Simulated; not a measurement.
# Ni4I2Os2, PBE: a self-consistent calculation at fixed positions

Program: an electronic-structure code (development build), plane waves with its own PAW datasets. The cell is a known structure type with other elements put in, at an estimated volume. It was generated, and needn't be a real material.

## Input

Lengths are in Å, energies in eV and positions fractional. Keys for the starting density, mixing and convergence are left out.

```yaml
crystal:
  lattice:
    - [6.45133, 0.0, 0.0]
    - [0.0, 3.956375, 0.0]
    - [3.5e-05, 0.0, 6.670497]
  atoms:
    - { symbol: Ni, position: [0.53302, 0.0, 0.74363] }
    - { symbol: Ni, position: [0.99824, 0.5, 0.75634] }
    - { symbol: Ni, position: [0.53302, 0.0, 0.25638] }
    - { symbol: Ni, position: [0.99824, 0.5, 0.24366] }
    - { symbol: I, position: [0.17386, 0.0, 0.5] }
    - { symbol: I, position: [0.357, 0.5, 0.0] }
    - { symbol: Os, position: [0.68091, 0.5, 0.5] }
    - { symbol: Os, position: [0.85072, 0.0, 0.0] }
kpoints:
  mp_grid: { grid: [3, 5, 3], shift: [0.5, 0.0, 0.0] }
magnetization:
  spin_polarized: false
scf:
  occupations: { method: fermi_dirac }
  lower_state_search: "off"
hamiltonian:
  pseudopotentials: { kind: paw }
  xc: pbe
basis:
  ecutwfc: 420
```

## Result

- Free energy: -61144.1749 eV per cell, -7643.0219 eV per atom (its zero depends on the PAW datasets)
- Energy extrapolated to zero smearing: -61143.8851 eV per cell
- Valence electrons: 138
- k-points at the start of the run: 15
- Spin: not polarised

Electrons near each atom are the smooth valence density's integral over a sphere (radii in Å: Ni 1.38, I 1.40, Os 1.40). The spheres may overlap, only waves up to 11 Å⁻¹ are summed, and the values aren't ionic charges.

| Atom | Electrons |
|---|---|
| Ni 1 | 17.31 |
| Ni 2 | 17.31 |
| Ni 3 | 17.31 |
| Ni 4 | 17.31 |
| I 5 | 15.00 |
| I 6 | 15.00 |
| Os 7 | 14.36 |
| Os 8 | 14.35 |

Long-wave Fourier components of the smooth valence density, as its integral over the cell times exp(-iG·r), in electrons:

| h k l | d, Å | Re | Im |
|---|---|---|---|
| 1 0 0 | 6.451 | 0.71 | 6.58 |
| 1 0 1 | 4.637 | 0.71 | -0.10 |
| 1 0 -1 | 4.637 | 0.71 | -0.10 |
| 0 1 1 | 3.403 | -4.28 | 0.00 |
| 0 1 -1 | 3.403 | -4.28 | 0.00 |
| 1 1 0 | 3.373 | -34.4 | 3.40 |
| 1 -1 0 | 3.373 | -34.4 | 3.40 |
| 0 0 2 | 3.335 | -15.0 | 0.00 |
| 2 0 0 | 3.226 | 35.9 | -7.14 |
| 1 1 1 | 3.010 | 3.16 | 32.1 |
| 1 -1 1 | 3.010 | 3.16 | 32.1 |
| 1 1 -1 | 3.010 | 3.16 | 32.1 |
| 1 -1 -1 | 3.010 | 3.16 | 32.1 |
| 1 0 2 | 2.963 | -0.69 | -7.37 |

This state isn't known to be the ground state.
